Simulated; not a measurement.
# O4Ag2Co2, r2SCAN: a self-consistent calculation at fixed positions

Program: an electronic-structure code (development build), plane waves with its own PAW datasets. The cell is a known structure type with other elements put in, at an estimated volume. It was generated, and needn't be a real material.

## Input

Lengths are in Å, energies in eV and positions fractional. Keys for the starting density, mixing and convergence are left out.

```yaml
crystal:
  lattice:
    - [3.0183743, 1.39541966, 0.0]
    - [-3.0183743, 4.18625899, 0.0]
    - [1.8019331, 0.0, -5.55006142]
  atoms:
    - { symbol: O, position: [0.21855, 0.92715, 0.301] }
    - { symbol: O, position: [0.71855, 0.42715, 0.301] }
    - { symbol: O, position: [0.28145, 0.57285, 0.699] }
    - { symbol: O, position: [0.78145, 0.07285, 0.699] }
    - { symbol: Ag, position: [0.0, 0.0, 0.0] }
    - { symbol: Ag, position: [0.5, 0.5, 0.0] }
    - { symbol: Co, position: [0.25, 0.25, 0.5] }
    - { symbol: Co, position: [0.75, 0.75, 0.5] }
kpoints:
  mp_grid: { grid: [6, 4, 3], shift: [0.5, 0.0, 0.0] }
magnetization:
  spin_polarized: true
scf:
  occupations: { method: fermi_dirac }
hamiltonian:
  pseudopotentials: { kind: paw }
  xc: r2scan
basis:
  ecutwfc: 500
```

## Result

- Free energy: -27740.5783 eV per cell, -3467.5723 eV per atom (its zero depends on the PAW datasets)
- Energy extrapolated to zero smearing: -27740.5738 eV per cell
- Valence electrons: 96
- k-points at the start of the run: 36 (the crystal's symmetry wasn't imposed)
- Spin: collinear
- Total spin moment of the cell: about 0.0 μB

Electrons near each atom are the smooth valence density's integral over a sphere (radii in Å: O 0.95, Ag 1.40, Co 1.39). The spheres may overlap, only waves up to 11 Å⁻¹ are summed, and the values aren't ionic charges. The spin moments are the program's own, from other spheres that don't overlap.

| Atom | Electrons | Spin moment, μB |
|---|---|---|
| O 1 | 5.69 | -0.01 |
| O 2 | 5.69 | 0.01 |
| O 3 | 5.69 | -0.01 |
| O 4 | 5.69 | 0.01 |
| Ag 5 | 18.03 | 0.00 |
| Ag 6 | 18.03 | 0.00 |
| Co 7 | 17.51 | 1.63 |
| Co 8 | 17.51 | -1.63 |

Long-wave Fourier components of the smooth valence density, as the integral over the cell of the density times exp(-iG·r), in electrons:

| h k l | d, Å | Re | Im |
|---|---|---|---|
| 0 0 1 | 5.550 | -4.13 | 0.00 |
| 1 -1 1 | 2.948 | -14.2 | 0.00 |
| 1 -1 0 | 2.871 | 44.2 | 0.00 |
| 0 0 2 | 2.775 | 34.2 | 0.00 |
| 0 2 0 | 2.510 | 8.85 | 0.00 |
| 1 1 0 | 2.510 | 8.77 | 0.00 |
| 0 2 -1 | 2.413 | 28.8 | 0.00 |
| 1 1 1 | 2.413 | 28.9 | 0.00 |
| 1 -1 2 | 2.400 | 54.6 | 0.00 |
| 1 -1 -1 | 2.279 | 12.8 | 0.00 |
| 0 2 1 | 2.179 | 46.8 | 0.00 |
| 1 1 -1 | 2.179 | 46.8 | 0.00 |
| 0 2 -2 | 2.001 | -2.30 | 0.00 |
| 1 1 2 | 2.001 | -2.38 | 0.00 |

This state isn't known to be the ground state.
